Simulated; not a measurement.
# Bi2RhIBe4, r2SCAN with spin-orbit coupling: a self-consistent calculation at fixed positions

Program: an electronic-structure code (development build), plane waves with its own PAW datasets. The cell is a known structure type with other elements put in, at an estimated volume. It was generated, and needn't be a real material.

## Input

Lengths are in Å, energies in eV and positions fractional. Keys for the starting density, mixing and convergence are left out.

```yaml
crystal:
  lattice:
    - [3.884916, 0.0, 0.0]
    - [0.0, 3.884916, 0.0]
    - [0.0, 0.0, 9.429721]
  atoms:
    - { symbol: Bi, position: [0.5, 0.5, 0.7374] }
    - { symbol: Bi, position: [0.5, 0.5, 0.2626] }
    - { symbol: Rh, position: [0.0, 0.0, 0.0] }
    - { symbol: I, position: [0.0, 0.0, 0.5] }
    - { symbol: Be, position: [0.5, 0.0, 0.852] }
    - { symbol: Be, position: [0.0, 0.5, 0.852] }
    - { symbol: Be, position: [0.5, 0.0, 0.148] }
    - { symbol: Be, position: [0.0, 0.5, 0.148] }
kpoints:
  mp_grid: { grid: [5, 5, 2], shift: [0.0, 0.0, 0.0] }
magnetization:
  noncollinear: true
  spin_orbit: true
scf:
  occupations: { method: fermi_dirac, width: 0.0615 }
hamiltonian:
  pseudopotentials: { kind: paw_fr }
  xc: r2scan
basis:
  ecutwfc: 500
```

## Result

- Free energy: -39047.1250 eV per cell, -4880.8906 eV per atom (its zero depends on the PAW datasets)
- Energy extrapolated to zero smearing: -39047.0972 eV per cell
- Valence electrons: 72
- k-points at the start of the run: 12
- Spin: spinor wavefunctions, with every site's spin moment under 0.01 μB

Electrons near each atom are the smooth valence density's integral over a sphere (radii in Å: Bi 1.40, Rh 1.40, I 1.40, Be 1.31). The spheres may overlap, only waves up to 11 Å⁻¹ are summed, and the values aren't ionic charges.

| Atom | Electrons |
|---|---|
| Bi 1 | 13.32 |
| Bi 2 | 13.32 |
| Rh 3 | 16.42 |
| I 4 | 15.10 |
| Be 5 | 2.30 |
| Be 6 | 2.30 |
| Be 7 | 2.30 |
| Be 8 | 2.30 |

Long-wave Fourier components of the smooth valence density, as its integral over the cell times exp(-iG·r), in electrons:

| h k l | d, Å | Re | Im |
|---|---|---|---|
| 0 0 1 | 9.430 | 2.19 | 0.00 |
| 0 0 2 | 4.715 | 3.94 | 0.00 |
| 0 1 0 | 3.885 | 5.13 | 0.00 |
| 1 0 0 | 3.885 | 5.13 | 0.00 |
| 0 1 1 | 3.592 | 2.05 | 0.00 |
| 0 1 -1 | 3.592 | 2.05 | 0.00 |
| 1 0 1 | 3.592 | 2.05 | 0.00 |
| 1 0 -1 | 3.592 | 2.05 | 0.00 |
| 0 0 3 | 3.143 | 2.11 | 0.00 |
| 0 1 2 | 2.998 | 36.4 | 0.00 |
| 0 1 -2 | 2.998 | 36.4 | 0.00 |
| 1 0 2 | 2.998 | 36.4 | 0.00 |
| 1 0 -2 | 2.998 | 36.4 | 0.00 |
| 1 1 0 | 2.747 | 31.8 | 0.00 |

This state isn't known to be the ground state.
